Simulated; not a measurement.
# Ge2Mn2Yb, PBE: a self-consistent calculation at fixed positions

Program: an electronic-structure code (development build), plane waves with its own PAW datasets. The cell matches entry 1521173 of the Crystallography Open Database, at 1.004 times its volume per atom.

## Input

Lengths are in Å, energies in eV and positions fractional. Keys for the starting density, mixing and convergence are left out.

```yaml
crystal:
  lattice:
    - [-2.0239691, 2.0239691, 5.47681072]
    - [2.0239691, -2.0239691, 5.47681072]
    - [2.0239691, 2.0239691, -5.47681072]
  atoms:
    - { symbol: Ge, position: [0.3863, 0.3863, 0.0] }
    - { symbol: Ge, position: [0.6137, 0.6137, 0.0] }
    - { symbol: Mn, position: [0.75, 0.25, 0.5], spin: 4.5 }
    - { symbol: Mn, position: [0.25, 0.75, 0.5], spin: 4.5 }
    - { symbol: Yb, position: [0.0, 0.0, 0.0], spin: 1.0 }
kpoints:
  mp_grid: { grid: [5, 5, 6], shift: [0.0, 0.0, 0.0] }
magnetization:
  spin_polarized: true
scf:
  occupations: { method: tetrahedron }
hamiltonian:
  pseudopotentials: { kind: paw }
  xc: pbe
basis:
  ecutwfc: 420
```

## Result

- Free energy: -30184.5267 eV per cell, -6036.9053 eV per atom (its zero depends on the PAW datasets)
- Valence electrons: 82
- k-points at the start of the run: 76 (the crystal's symmetry wasn't imposed)
- Spin: collinear
- Total spin moment of the cell: about 0.0 μB

Electrons near each atom are the smooth valence density's integral over a sphere (radii in Å: Ge 1.40, Mn 1.40, Yb 1.40). The spheres may overlap, only waves up to 11 Å⁻¹ are summed, and the values aren't ionic charges. The spin moments are the program's own, from other spheres that don't overlap.

| Atom | Electrons | Spin moment, μB |
|---|---|---|
| Ge 1 | 13.26 | 0.00 |
| Ge 2 | 13.26 | 0.00 |
| Mn 3 | 14.43 | 2.98 |
| Mn 4 | 14.43 | -2.98 |
| Yb 5 | 22.10 | 0.00 |

Long-wave Fourier components of the smooth valence density, as its integral over the cell times exp(-iG·r), in electrons:

| h k l | d, Å | Re | Im |
|---|---|---|---|
| 1 1 -1 | 5.477 | -2.12 | 0.00 |
| 0 1 0 | 3.797 | 2.05 | 0.00 |
| 0 1 -1 | 3.797 | 2.05 | 0.00 |
| 1 0 0 | 3.797 | 2.05 | 0.00 |
| 1 0 -1 | 3.797 | 2.05 | 0.00 |
| 0 0 1 | 2.862 | 14.6 | 0.00 |
| 1 -1 0 | 2.862 | 14.6 | 0.00 |
| 2 2 -2 | 2.738 | 17.3 | 0.00 |
| 1 2 -2 | 2.711 | 25.3 | 0.00 |
| 1 2 -1 | 2.711 | 25.3 | 0.00 |
| 2 1 -2 | 2.711 | 25.3 | 0.00 |
| 2 1 -1 | 2.711 | 25.3 | 0.00 |
| 2 0 -1 | 2.537 | 35.6 | 0.00 |
| 0 2 -1 | 2.537 | 35.6 | 0.00 |

This state isn't known to be the ground state.
